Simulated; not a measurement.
# CH3Br, PBE: a self-consistent calculation at fixed positions

Program: an electronic-structure code (development build), plane waves with its own PAW datasets. The system is an isolated atom, molecule or cluster in a periodic box.

## Input

Lengths are in Å, energies in eV and positions fractional. Keys for the starting density, mixing and convergence are left out.

```yaml
crystal:
  lattice:
    - [11.689425, 0.0, 0.0]
    - [0.0, 12.423885, 0.0]
    - [0.0, 0.0, 11.906868]
  atoms:
    - { symbol: C, position: [0.515135694, 0.559101762, 0.495189046] }
    - { symbol: H, position: [0.539238677, 0.587132605, 0.577303443] }
    - { symbol: Br, position: [0.539793152, 0.405106141, 0.488426832] }
    - { symbol: H, position: [0.430559429, 0.575398548, 0.478547519] }
    - { symbol: H, position: [0.569440571, 0.594893859, 0.422696557] }
kpoints:
  mp_grid: { grid: [1, 1, 1], shift: [0.0, 0.0, 0.0] }
magnetization:
  spin_polarized: false
scf:
  occupations: { method: fermi_dirac, width: 0.0215 }
  lower_state_search: "off"
hamiltonian:
  pseudopotentials: { kind: paw }
  xc: pbe
basis:
  ecutwfc: 420
```

## Result

- Free energy: -3082.3619 eV per cell, -616.4724 eV per atom (its zero depends on the PAW datasets)
- Energy extrapolated to zero smearing: -3082.3619 eV per cell
- Valence electrons: 14
- k-points at the start of the run: 1
- Spin: not polarised

Electrons near each atom are the smooth valence density's integral over a sphere (radii in Å: C 1.06, H 0.66, Br 1.40). The spheres may overlap, only waves up to 11 Å⁻¹ are summed, and the values aren't ionic charges.

| Atom | Electrons |
|---|---|
| C 1 | 4.42 |
| H 2 | 0.89 |
| Br 3 | 6.18 |
| H 4 | 0.96 |
| H 5 | 0.79 |

Long-wave Fourier components of the smooth valence density, as its integral over the cell times exp(-iG·r), in electrons:

| h k l | d, Å | Re | Im |
|---|---|---|---|
| 0 1 0 | 12.424 | -11.6 | -1.00 |
| 0 0 1 | 11.907 | -13.1 | -0.73 |
| 1 0 0 | 11.689 | -12.9 | 2.25 |
| 0 1 1 | 8.596 | 10.7 | 1.53 |
| 0 1 -1 | 8.596 | 11.0 | 0.36 |
| 1 1 0 | 8.514 | 11.3 | -0.97 |
| 1 -1 0 | 8.514 | 10.1 | -2.64 |
| 1 0 1 | 8.341 | 12.3 | -1.43 |
| 1 0 -1 | 8.341 | 12.0 | -2.71 |
| 1 1 1 | 6.925 | -10.6 | 0.32 |
| 1 1 -1 | 6.925 | -10.7 | 1.43 |
| 1 -1 1 | 6.925 | -9.75 | 1.97 |
| 1 -1 -1 | 6.925 | -9.24 | 2.94 |
| 0 2 0 | 6.212 | 5.94 | 0.80 |

This state isn't known to be the ground state.
